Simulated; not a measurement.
# Mo2Sb8, r2SCAN0: a self-consistent calculation at fixed positions

Program: an electronic-structure code (development build), plane waves with its own PAW datasets. The cell is a known structure type with other elements put in, at an estimated volume. It was generated, and needn't be a real material.

## Input

Lengths are in Å, energies in eV and positions fractional. Keys for the starting density, mixing and convergence are left out.

```yaml
crystal:
  lattice:
    - [6.224754, 0.0, 0.0]
    - [3.112377, -6.525271, 0.0]
    - [2.403577, 0.0, -6.381093]
  atoms:
    - { symbol: Mo, position: [0.06241, 0.87518, 0.75] }
    - { symbol: Mo, position: [0.93759, 0.12482, 0.25] }
    - { symbol: Sb, position: [0.36236, 0.82282, 0.32203] }
    - { symbol: Sb, position: [0.81482, 0.82282, 0.17797] }
    - { symbol: Sb, position: [0.63764, 0.17718, 0.67797] }
    - { symbol: Sb, position: [0.18518, 0.17718, 0.82203] }
    - { symbol: Sb, position: [0.49503, 0.5577, 0.81004] }
    - { symbol: Sb, position: [0.94727, 0.5577, 0.68996] }
    - { symbol: Sb, position: [0.50497, 0.4423, 0.18996] }
    - { symbol: Sb, position: [0.05273, 0.4423, 0.31004] }
kpoints:
  mp_grid: { grid: [2, 2, 2], shift: [0, 0, 0] }
magnetization:
  spin_polarized: false
scf:
  occupations: { method: fermi_dirac }
hamiltonian:
  pseudopotentials: { kind: paw }
  xc: r2scan0
basis:
  ecutwfc: 500
```

## Result

The hybrid ran on the mesh above. Its free energy and density were then corrected to a 4×3×3 mesh, by adding the change that an r2SCAN run showed between the two meshes.

- Free energy: -61922.3594 eV per cell, -6192.2359 eV per atom (its zero depends on the PAW datasets)
- Valence electrons: 148
- k-points at the start of the run: 6
- Spin: not polarised

Electrons near each atom are the smooth valence density's integral over a sphere (radii in Å: Mo 1.40, Sb 1.40). The spheres may overlap, only waves up to 11 Å⁻¹ are summed, and the values aren't ionic charges.

| Atom | Electrons |
|---|---|
| Mo 1 | 12.51 |
| Mo 2 | 12.51 |
| Sb 3 | 13.26 |
| Sb 4 | 13.26 |
| Sb 5 | 13.26 |
| Sb 6 | 13.26 |
| Sb 7 | 13.35 |
| Sb 8 | 13.35 |
| Sb 9 | 13.35 |
| Sb 10 | 13.35 |

Long-wave Fourier components of the smooth valence density, as its integral over the cell times exp(-iG·r), in electrons:

| h k l | d, Å | Re | Im |
|---|---|---|---|
| 0 1 0 | 6.525 | -8.38 | 0.00 |
| 1 0 0 | 5.319 | 13.6 | 0.00 |
| 1 1 0 | 5.319 | 13.6 | 0.00 |
| 1 0 1 | 4.943 | -0.88 | 0.00 |
| 1 1 1 | 4.943 | 0.88 | 0.00 |
| 0 1 1 | 4.562 | 6.96 | 0.00 |
| 0 1 -1 | 4.562 | -6.96 | 0.00 |
| 1 0 -1 | 3.561 | -9.46 | 0.00 |
| 1 1 -1 | 3.561 | 9.46 | 0.00 |
| 1 2 0 | 3.486 | 10.3 | 0.00 |
| 1 -1 0 | 3.486 | 10.3 | 0.00 |
| 1 2 1 | 3.373 | -54.4 | 0.00 |
| 1 -1 1 | 3.373 | 54.4 | 0.00 |
| 0 2 0 | 3.263 | 5.22 | 0.00 |

This state isn't known to be the ground state.
